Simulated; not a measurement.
# Cu2Al2O4, a composed functional: a self-consistent calculation at fixed positions

Program: an electronic-structure code (development build), plane waves with its own PAW datasets. The cell is a slab in vacuum. It was generated, and needn't be a real material.

## Input

Lengths are in Å, energies in eV and positions fractional. Keys for the starting density, mixing and convergence are left out.

```yaml
crystal:
  lattice:
    - [4.976667, 0.0, 0.0]
    - [0.011197, 11.067467, 0.0]
    - [0.0, 0.0, 17.3449532]
  atoms:
    - { symbol: Cu, position: [0.587426, 0.239053, 0.50040823] }
    - { symbol: Cu, position: [0.938352, 0.740689, 0.50994391] }
    - { symbol: Al, position: [0.284985, 0.975309, 0.50025284] }
    - { symbol: Al, position: [0.2773, 0.486688, 0.49995479] }
    - { symbol: O, position: [0.583241, 0.07468, 0.50174445] }
    - { symbol: O, position: [0.892722, 0.578692, 0.50366002] }
    - { symbol: O, position: [0.578357, 0.400672, 0.5055334] }
    - { symbol: O, position: [0.901959, 0.912307, 0.49005609] }
kpoints:
  mp_grid: { grid: [4, 2, 1], shift: [0.5, 0.5, 0.0] }
magnetization:
  spin_polarized: false
scf:
  occupations: { method: gaussian, width: 0.0497 }
  lower_state_search: "off"
hamiltonian:
  pseudopotentials: { kind: paw }
  xc: { exchange: { pbe: 0.34, b88: 0.66 }, correlation: pbe }
efield:
  axis: 3
  dipole_correction: true
  amplitude: 0.135
basis:
  ecutwfc: 420
```

## Result

- Free energy: -16605.8733 eV per cell, -2075.7342 eV per atom (its zero depends on the PAW datasets)
- Energy extrapolated to zero smearing: -16605.8733 eV per cell
- Valence electrons: 68
- k-points at the start of the run: 4
- Spin: not polarised

Electrons near each atom are the smooth valence density's integral over a sphere (radii in Å: Cu 1.40, Al 1.40, O 0.95). The spheres may overlap, only waves up to 11 Å⁻¹ are summed, and the values aren't ionic charges.

| Atom | Electrons |
|---|---|
| Cu 1 | 19.02 |
| Cu 2 | 18.76 |
| Al 3 | 2.03 |
| Al 4 | 2.11 |
| O 5 | 5.59 |
| O 6 | 5.47 |
| O 7 | 5.63 |
| O 8 | 5.46 |

Long-wave Fourier components of the smooth valence density, as its integral over the cell times exp(-iG·r), in electrons:

| h k l | d, Å | Re | Im |
|---|---|---|---|
| 0 0 1 | 17.345 | -67.1 | 1.23 |
| 0 1 0 | 11.068 | 0.50 | -0.07 |
| 0 1 1 | 9.330 | -1.29 | -0.50 |
| 0 1 -1 | 9.330 | 0.31 | 0.74 |
| 0 0 2 | 8.672 | 64.4 | -2.39 |
| 0 1 2 | 6.826 | 2.02 | 0.94 |
| 0 1 -2 | 6.826 | -1.10 | -1.46 |
| 0 0 3 | 5.782 | -60.4 | 3.44 |
| 0 2 0 | 5.534 | -20.5 | -2.58 |
| 0 2 1 | 5.272 | 20.9 | 1.51 |
| 0 2 -1 | 5.272 | 20.0 | 3.68 |
| 0 1 3 | 5.125 | -2.67 | -1.22 |
| 0 1 -3 | 5.125 | 1.82 | 2.17 |
| 1 0 0 | 4.977 | -0.04 | 24.9 |

This state isn't known to be the ground state.
